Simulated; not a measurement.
# O4Nd2H2, PBE: a self-consistent calculation at fixed positions

Program: an electronic-structure code (development build), plane waves with its own PAW datasets. The cell is a known structure type with other elements put in, at an estimated volume. It was generated, and needn't be a real material.

## Input

Lengths are in Å, energies in eV and positions fractional. Keys for the starting density, mixing and convergence are left out.

```yaml
crystal:
  lattice:
    - [6.10067393, 0.0, 0.0]
    - [0.0, 3.72068368, 0.0]
    - [-1.46675965, 0.0, 4.18839873]
  atoms:
    - { symbol: O, position: [0.571, 0.75, 0.755] }
    - { symbol: O, position: [0.429, 0.25, 0.245] }
    - { symbol: Nd, position: [0.1918, 0.75, 0.331] }
    - { symbol: Nd, position: [0.8082, 0.25, 0.669] }
    - { symbol: O, position: [0.058, 0.75, 0.771] }
    - { symbol: O, position: [0.942, 0.25, 0.229] }
    - { symbol: H, position: [0.582, 0.75, 0.988] }
    - { symbol: H, position: [0.418, 0.25, 0.012] }
kpoints:
  mp_grid: { grid: [3, 5, 4], shift: [0.5, 0.5, 0.0] }
magnetization:
  spin_polarized: true
scf:
  occupations: { method: gaussian, width: 0.0125 }
hamiltonian:
  pseudopotentials: { kind: paw }
  xc: pbe
basis:
  ecutwfc: 420
```

## Result

- Free energy: -16973.2376 eV per cell, -2121.6547 eV per atom (its zero depends on the PAW datasets)
- Energy extrapolated to zero smearing: -16973.2376 eV per cell
- Valence electrons: 54
- k-points at the start of the run: 31 (the crystal's symmetry wasn't imposed)
- Spin: collinear
- Total spin moment of the cell: about 6.0 μB

Electrons near each atom are the smooth valence density's integral over a sphere (radii in Å: O 0.95, Nd 1.40, H 0.66). The spheres may overlap, only waves up to 11 Å⁻¹ are summed, and the values aren't ionic charges. The spin moments are the program's own, from other spheres that don't overlap.

| Atom | Electrons | Spin moment, μB |
|---|---|---|
| O 1 | 5.82 | -0.01 |
| O 2 | 5.82 | -0.01 |
| Nd 3 | 11.64 | 2.88 |
| Nd 4 | 11.64 | 2.88 |
| O 5 | 5.70 | -0.04 |
| O 6 | 5.70 | -0.04 |
| H 7 | 0.94 | 0.00 |
| H 8 | 0.94 | 0.00 |

Long-wave Fourier components of the smooth valence density, as its integral over the cell times exp(-iG·r), in electrons:

| h k l | d, Å | Re | Im |
|---|---|---|---|
| 1 0 0 | 5.758 | 6.95 | 0.00 |
| 0 0 1 | 4.188 | -5.78 | 0.00 |
| 1 0 -1 | 4.091 | 12.2 | 0.00 |
| 1 1 0 | 3.125 | 11.9 | -0.01 |
| 1 -1 0 | 3.125 | -11.9 | -0.01 |
| 1 0 1 | 2.954 | -13.7 | 0.00 |
| 2 0 0 | 2.879 | 3.36 | 0.00 |
| 2 0 -1 | 2.853 | 0.46 | 0.00 |
| 0 1 1 | 2.782 | -6.98 | 0.00 |
| 0 1 -1 | 2.782 | 6.98 | 0.00 |
| 1 1 -1 | 2.752 | -9.15 | 0.00 |
| 1 -1 -1 | 2.752 | 9.15 | 0.00 |
| 1 1 1 | 2.314 | -1.58 | 0.00 |
| 1 -1 1 | 2.314 | 1.58 | 0.00 |

This state isn't known to be the ground state. An open f shell has many self-consistent states, and a run often ends in a higher one.
